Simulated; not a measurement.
# CCdLi2, a composed functional: a self-consistent calculation at fixed positions

Program: an electronic-structure code (development build), plane waves with its own PAW datasets. The cell is a known structure type with other elements put in, then strained and with its atoms displaced. It was generated, and needn't be a real material.

## Input

Lengths are in Å, energies in eV and positions fractional. Keys for the starting density, mixing and convergence are left out.

```yaml
crystal:
  lattice:
    - [0.008692, 2.916089, 2.976114]
    - [2.902624, 0.020246, 2.964559]
    - [2.91146, 2.913371, 0.011409]
  atoms:
    - { symbol: C, position: [0.504726, 0.432896, 0.543155] }
    - { symbol: Cd, position: [0.962987, 0.044823, 0.994047] }
    - { symbol: Li, position: [0.238498, 0.240914, 0.267725] }
    - { symbol: Li, position: [0.741818, 0.777212, 0.741233] }
kpoints:
  mp_grid: { grid: [5, 5, 5], shift: [0.5, 0.0, 0.5] }
magnetization:
  spin_polarized: false
scf:
  occupations: { method: gaussian, width: 0.2269 }
  lower_state_search: "off"
hamiltonian:
  pseudopotentials: { kind: paw }
  xc: { exchange: r2scan, correlation: pbesol }
basis:
  ecutwfc: 500
```

## Result

- Free energy: -8937.6781 eV per cell, -2234.4195 eV per atom (its zero depends on the PAW datasets)
- Energy extrapolated to zero smearing: -8937.6654 eV per cell
- Valence electrons: 30
- k-points at the start of the run: 63
- Spin: not polarised

Electrons near each atom are the smooth valence density's integral over a sphere (radii in Å: C 1.06, Cd 1.40, Li 1.40). The spheres may overlap, only waves up to 11 Å⁻¹ are summed, and the values aren't ionic charges.

| Atom | Electrons |
|---|---|
| C 1 | 3.32 |
| Cd 2 | 18.80 |
| Li 3 | 3.05 |
| Li 4 | 3.11 |

Long-wave Fourier components of the smooth valence density, as its integral over the cell times exp(-iG·r), in electrons:

| h k l | d, Å | Re | Im |
|---|---|---|---|
| 1 1 1 | 3.391 | 11.6 | -0.49 |
| 1 0 0 | 3.378 | 11.4 | 3.42 |
| 0 0 1 | 3.374 | 11.5 | 1.28 |
| 0 1 0 | 3.360 | 11.9 | -5.15 |
| 1 1 0 | 2.965 | 11.8 | 0.23 |
| 1 0 1 | 2.905 | 11.2 | 2.72 |
| 0 1 1 | 2.903 | 11.4 | -2.53 |
| 2 1 1 | 2.083 | 13.7 | 2.35 |
| 1 0 -1 | 2.074 | 13.6 | 2.42 |
| 1 2 1 | 2.074 | 13.2 | -2.46 |
| 0 1 -1 | 2.067 | 13.0 | -2.41 |
| 1 1 2 | 2.059 | 13.7 | -0.07 |
| 1 -1 0 | 2.047 | 12.2 | 4.58 |
| 2 2 1 | 1.786 | 7.81 | -0.83 |

This state isn't known to be the ground state.
